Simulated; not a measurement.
# RbO, a composed functional: a self-consistent calculation at fixed positions

Program: an electronic-structure code (development build), plane waves with its own PAW datasets. The system is an isolated atom, molecule or cluster in a periodic box.

## Input

Lengths are in Å, energies in eV and positions fractional. Keys for the starting density, mixing and convergence are left out.

```yaml
crystal:
  lattice:
    - [11.301091, 0.0, 0.0]
    - [0.0, 8.714561, 0.0]
    - [0.0, 0.0, 11.712265]
  atoms:
    - { symbol: Rb, position: [0.711548, 0.45505, 0.785673] }
    - { symbol: O, position: [0.510439, 0.442069, 0.968773] }
kpoints:
  mp_grid: { grid: [1, 1, 1], shift: [0.0, 0.0, 0.0] }
magnetization:
  spin_polarized: false
scf:
  occupations: { method: fermi_dirac }
  lower_state_search: "off"
hamiltonian:
  pseudopotentials: { kind: paw }
  xc: { exchange: r2scan, correlation: pbesol }
basis:
  ecutwfc: 500
```

## Result

- Free energy: -3849.7109 eV per cell, -1924.8555 eV per atom (its zero depends on the PAW datasets)
- Energy extrapolated to zero smearing: -3849.5812 eV per cell
- Valence electrons: 15
- k-points at the start of the run: 1
- Spin: not polarised

Electrons near each atom are the smooth valence density's integral over a sphere (radii in Å: Rb 1.40, O 0.95). The spheres may overlap, only waves up to 11 Å⁻¹ are summed, and the values aren't ionic charges.

| Atom | Electrons |
|---|---|
| Rb 1 | 7.44 |
| O 2 | 5.31 |

Long-wave Fourier components of the smooth valence density, as its integral over the cell times exp(-iG·r), in electrons:

| h k l | d, Å | Re | Im |
|---|---|---|---|
| 0 0 1 | 11.712 | 8.23 | 8.90 |
| 1 0 0 | 11.301 | -8.46 | 7.99 |
| 0 1 0 | 8.715 | -13.3 | -4.40 |
| 1 0 1 | 8.133 | -13.8 | -0.96 |
| 1 0 -1 | 8.133 | 0.43 | 5.03 |
| 0 1 1 | 6.992 | -4.87 | -10.5 |
| 0 1 -1 | 6.992 | -9.66 | 5.27 |
| 1 1 0 | 6.901 | 9.56 | -4.40 |
| 1 -1 0 | 6.901 | 5.38 | -9.79 |
| 1 1 1 | 5.946 | 11.9 | 4.91 |
| 1 1 -1 | 5.946 | 1.00 | -4.07 |
| 1 -1 1 | 5.946 | 12.5 | -3.20 |
| 1 -1 -1 | 5.946 | -1.86 | -4.82 |
| 0 0 2 | 5.856 | -0.60 | 5.29 |

This state isn't known to be the ground state.
